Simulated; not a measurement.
# Nd2F2S2, r2SCAN: a self-consistent calculation at fixed positions

Program: an electronic-structure code (development build), plane waves with its own PAW datasets. The cell is strained, with displaced atoms. It was generated, and needn't be a real material.

## Input

Lengths are in Å, energies in eV and positions fractional. Keys for the starting density, mixing and convergence are left out.

```yaml
crystal:
  lattice:
    - [4.006685, -0.084725, -0.090878]
    - [-0.084725, 3.860162, -0.021519]
    - [-0.159776, -0.037834, 6.753081]
  atoms:
    - { symbol: Nd, position: [0.253503, 0.269792, 0.234927] }
    - { symbol: Nd, position: [0.752305, 0.744327, 0.77061] }
    - { symbol: F, position: [0.760609, 0.234787, 0.995311] }
    - { symbol: F, position: [0.253334, 0.756223, 0.994382] }
    - { symbol: S, position: [0.242397, 0.251807, 0.649663] }
    - { symbol: S, position: [0.749375, 0.740887, 0.348388] }
kpoints:
  mp_grid: { grid: [5, 5, 3], shift: [0.5, 0.5, 0.5] }
magnetization:
  spin_polarized: false
scf:
  occupations: { method: fermi_dirac, width: 0.0451 }
  lower_state_search: standard
hamiltonian:
  pseudopotentials: { kind: paw }
  xc: r2scan
basis:
  ecutwfc: 500
```

## Result

- Free energy: -18129.2475 eV per cell, -3021.5412 eV per atom (its zero depends on the PAW datasets)
- Energy extrapolated to zero smearing: -18129.1114 eV per cell
- Valence electrons: 54
- k-points at the start of the run: 38
- Spin: not polarised

Electrons near each atom are the smooth valence density's integral over a sphere (radii in Å: Nd 1.40, F 0.96, S 1.32). The spheres may overlap, only waves up to 11 Å⁻¹ are summed, and the values aren't ionic charges.

| Atom | Electrons |
|---|---|
| Nd 1 | 11.43 |
| Nd 2 | 11.43 |
| F 3 | 6.76 |
| F 4 | 6.76 |
| S 5 | 5.46 |
| S 6 | 5.47 |

Long-wave Fourier components of the smooth valence density, as the integral over the cell of the density times exp(-iG·r), in electrons:

| h k l | d, Å | Re | Im |
|---|---|---|---|
| 0 0 1 | 6.747 | 9.86 | 0.36 |
| 1 0 0 | 4.000 | 0.37 | -0.01 |
| 0 1 0 | 3.857 | -0.81 | 0.07 |
| 1 0 -1 | 3.514 | 10.0 | -0.15 |
| 0 0 2 | 3.374 | -5.03 | 1.23 |
| 1 0 1 | 3.373 | -9.30 | 0.70 |
| 0 1 -1 | 3.367 | 10.3 | -0.49 |
| 0 1 1 | 3.331 | -8.60 | 1.12 |
| 1 -1 0 | 2.839 | 6.39 | 1.10 |
| 1 1 0 | 2.718 | -5.42 | 0.32 |
| 1 0 -2 | 2.640 | 6.57 | 0.07 |
| 1 -1 -1 | 2.639 | -12.0 | 1.10 |
| 1 -1 1 | 2.595 | -10.6 | 0.39 |
| 1 1 -1 | 2.558 | 10.3 | -0.28 |

This state isn't known to be the ground state. Spin polarisation was switched off, and a magnetic state may lie much lower.
